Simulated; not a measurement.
# NNd, a composed functional: a self-consistent calculation at fixed positions

Program: an electronic-structure code (development build), plane waves with its own PAW datasets. The cell matches entry 1538268 of the Crystallography Open Database, at 1.050 times its volume per atom.

## Input

Lengths are in Å, energies in eV and positions fractional. Keys for the starting density, mixing and convergence are left out.

```yaml
crystal:
  lattice:
    - [0.0, 2.592252, 2.592252]
    - [2.592252, 0.0, 2.592252]
    - [2.592252, 2.592252, 0.0]
  atoms:
    - { symbol: "N", position: [0.0, 0.0, 0.0] }
    - { symbol: Nd, position: [0.5, 0.5, 0.5], spin: 3.0 }
kpoints:
  mp_grid: { grid: [6, 6, 6], shift: [0, 0, 0] }
magnetization:
  spin_polarized: true
scf:
  occupations: { method: fermi_dirac, width: 0.0343 }
hamiltonian:
  pseudopotentials: { kind: paw }
  xc:
    exchange: pbe
    correlation: pbe
    exx: [{ coeff: 0.189, omega: 0.625 }, { coeff: 0.074 }]
basis:
  ecutwfc: 420
```

## Result

- Free energy: -7719.3804 eV per cell, -3859.6902 eV per atom (its zero depends on the PAW datasets)
- Energy extrapolated to zero smearing: -7719.3804 eV per cell
- Valence electrons: 19
- k-points at the start of the run: 16
- Spin: collinear
- Total spin moment of the cell: about 3.0 μB

Electrons near each atom are the smooth valence density's integral over a sphere (radii in Å: N 1.02, Nd 1.40). The spheres may overlap, only waves up to 11 Å⁻¹ are summed, and the values aren't ionic charges. The spin moments are the program's own, from other spheres that don't overlap.

| Atom | Electrons | Spin moment, μB |
|---|---|---|
| N 1 | 4.75 | -0.12 |
| Nd 2 | 11.49 | 2.96 |

Long-wave Fourier components of the smooth valence density, as its integral over the cell times exp(-iG·r), in electrons:

| h k l | d, Å | Re | Im |
|---|---|---|---|
| 0 0 1 | 2.993 | -3.00 | 0.00 |
| 0 1 0 | 2.993 | -3.00 | 0.00 |
| 1 0 0 | 2.993 | -3.00 | 0.00 |
| 1 1 1 | 2.993 | -3.00 | 0.00 |
| 0 1 1 | 2.592 | 8.40 | 0.00 |
| 1 0 1 | 2.592 | 8.40 | 0.00 |
| 1 1 0 | 2.592 | 8.40 | 0.00 |
| 0 1 -1 | 1.833 | 4.07 | 0.00 |
| 1 0 -1 | 1.833 | 4.07 | 0.00 |
| 1 1 2 | 1.833 | 4.07 | 0.00 |
| 1 2 1 | 1.833 | 4.07 | 0.00 |
| 1 -1 0 | 1.833 | 4.07 | 0.00 |
| 2 1 1 | 1.833 | 4.07 | 0.00 |
| 0 1 2 | 1.563 | -0.23 | 0.00 |

This state isn't known to be the ground state. An open f shell has many self-consistent states, and a run often ends in a higher one.
